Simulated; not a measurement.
# CsFe2Sb2, PBE: a self-consistent calculation at fixed positions

Program: an electronic-structure code (development build), plane waves with its own PAW datasets. The cell is strained, with displaced atoms. It was generated, and needn't be a real material.

## Input

Lengths are in Å, energies in eV and positions fractional. Keys for the starting density, mixing and convergence are left out.

```yaml
crystal:
  lattice:
    - [0.015413, 4.232808, -0.041874]
    - [3.936631, 0.015413, -0.050924]
    - [2.068766, 2.200373, -7.416082]
  atoms:
    - { symbol: Cs, position: [0.966873, 0.031879, 0.00837] }
    - { symbol: Fe, position: [0.771161, 0.319427, 0.501844] }
    - { symbol: Fe, position: [0.256543, 0.74538, 0.504492] }
    - { symbol: Sb, position: [0.384932, 0.336327, 0.264045] }
    - { symbol: Sb, position: [0.643904, 0.66669, 0.73915] }
kpoints:
  mp_grid: { grid: [5, 5, 3], shift: [0.0, 0.5, 0.5] }
magnetization:
  spin_polarized: false
scf:
  occupations: { method: fermi_dirac }
  lower_state_search: "off"
hamiltonian:
  pseudopotentials: { kind: paw }
  xc: pbe
basis:
  ecutwfc: 420
```

## Result

- Free energy: -27598.9588 eV per cell, -5519.7918 eV per atom (its zero depends on the PAW datasets)
- Energy extrapolated to zero smearing: -27598.8335 eV per cell
- Valence electrons: 71
- k-points at the start of the run: 38
- Spin: not polarised

Electrons near each atom are the smooth valence density's integral over a sphere (radii in Å: Cs 1.40, Fe 1.40, Sb 1.40). The spheres may overlap, only waves up to 11 Å⁻¹ are summed, and the values aren't ionic charges.

| Atom | Electrons |
|---|---|
| Cs 1 | 6.77 |
| Fe 2 | 15.45 |
| Fe 3 | 15.47 |
| Sb 4 | 13.20 |
| Sb 5 | 13.19 |

Long-wave Fourier components of the smooth valence density, as its integral over the cell times exp(-iG·r), in electrons:

| h k l | d, Å | Re | Im |
|---|---|---|---|
| 0 0 1 | 7.367 | -24.9 | 0.24 |
| 1 0 1 | 4.089 | -10.9 | 2.34 |
| 1 0 0 | 4.046 | -9.12 | 2.23 |
| 0 1 1 | 3.827 | -7.45 | -2.03 |
| 0 1 0 | 3.778 | -12.2 | 0.43 |
| 0 0 2 | 3.683 | 8.99 | -1.03 |
| 1 0 2 | 3.238 | 18.9 | -1.38 |
| 1 0 -1 | 3.175 | 16.3 | -0.23 |
| 0 1 2 | 3.110 | 9.68 | -0.05 |
| 0 1 -1 | 3.034 | 24.4 | -1.43 |
| 1 1 1 | 2.892 | -0.92 | 4.61 |
| 1 -1 0 | 2.872 | -2.53 | -2.85 |
| 1 1 2 | 2.723 | 24.1 | -7.24 |
| 1 -1 -1 | 2.680 | 25.2 | 3.71 |

This state isn't known to be the ground state.
